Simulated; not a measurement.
# S8Bi2Ba2B2, a composed functional: a self-consistent calculation at fixed positions

Program: an electronic-structure code (development build), plane waves with its own PAW datasets. The cell is a crystal's, with a point defect. It was generated, and needn't be a real material.

## Input

Lengths are in Å, energies in eV and positions fractional. Keys for the starting density, mixing and convergence are left out.

```yaml
crystal:
  lattice:
    - [0.032848, 6.330814, -0.026518]
    - [7.472951, -3.125991, -0.019775]
    - [1.552088, 0.039435, -7.367467]
  atoms:
    - { symbol: S, position: [0.515519, 0.904452, 0.264445] }
    - { symbol: Bi, position: [0.5251, 0.078173, 0.722129] }
    - { symbol: Ba, position: [0.802675, 0.628219, 0.70743] }
    - { symbol: Ba, position: [0.223298, 0.377105, 0.292579] }
    - { symbol: S, position: [0.328982, 0.682705, 0.528859] }
    - { symbol: S, position: [0.646466, 0.30953, 0.452515] }
    - { symbol: S, position: [0.984531, 0.927032, 0.325249] }
    - { symbol: Bi, position: [0.025588, 0.040121, 0.673445] }
    - { symbol: S, position: [0.629176, 0.752518, 0.061577] }
    - { symbol: S, position: [0.896302, 0.277456, 0.9104] }
    - { symbol: S, position: [0.365652, 0.278017, 0.890974] }
    - { symbol: S, position: [0.104602, 0.737656, 0.049555] }
    - { symbol: B, position: [0.903378, 0.798816, 0.120633] }
    - { symbol: B, position: [0.086223, 0.197538, 0.848813] }
kpoints:
  mp_grid: { grid: [3, 3, 3], shift: [0.0, 0.5, 0.5] }
magnetization:
  spin_polarized: false
scf:
  occupations: { method: fermi_dirac }
  lower_state_search: "off"
hamiltonian:
  pseudopotentials: { kind: paw }
  xc: { exchange: r2scan, correlation: pbe }
basis:
  ecutwfc: 500
```

## Result

- Free energy: -44312.3242 eV per cell, -3165.1660 eV per atom (its zero depends on the PAW datasets)
- Energy extrapolated to zero smearing: -44312.2269 eV per cell
- Valence electrons: 104
- k-points at the start of the run: 14
- Spin: not polarised

Electrons near each atom are the smooth valence density's integral over a sphere (radii in Å: S 1.32, Bi 1.40, Ba 1.40, B 1.15). The spheres may overlap, only waves up to 11 Å⁻¹ are summed, and the values aren't ionic charges.

| Atom | Electrons |
|---|---|
| S 1 | 4.97 |
| Bi 2 | 12.77 |
| Ba 3 | 7.38 |
| Ba 4 | 7.32 |
| S 5 | 5.15 |
| S 6 | 5.39 |
| S 7 | 5.31 |
| Bi 8 | 13.26 |
| S 9 | 5.56 |
| S 10 | 5.66 |
| S 11 | 5.68 |
| S 12 | 5.64 |
| B 13 | 3.57 |
| B 14 | 3.91 |

Long-wave Fourier components of the smooth valence density, as the integral over the cell of the density times exp(-iG·r), in electrons:

| h k l | d, Å | Re | Im |
|---|---|---|---|
| 0 0 1 | 7.360 | -4.10 | 17.1 |
| 0 1 0 | 7.322 | 17.5 | -4.08 |
| 0 1 1 | 5.841 | 9.30 | 15.7 |
| 1 0 0 | 5.829 | 3.77 | 0.18 |
| 1 -1 0 | 5.793 | 7.89 | -1.90 |
| 1 0 1 | 4.787 | -3.71 | 2.15 |
| 1 -1 -1 | 4.729 | -9.72 | 1.83 |
| 0 1 -1 | 4.718 | -16.2 | -9.43 |
| 1 -1 1 | 4.394 | 9.98 | 0.62 |
| 1 0 -1 | 4.379 | 8.13 | -0.05 |
| 1 1 0 | 3.881 | -1.98 | 4.01 |
| 1 -2 0 | 3.850 | 0.03 | -2.00 |
| 1 1 1 | 3.707 | -4.72 | -0.84 |
| 0 0 2 | 3.680 | -14.4 | -4.79 |

This state isn't known to be the ground state.
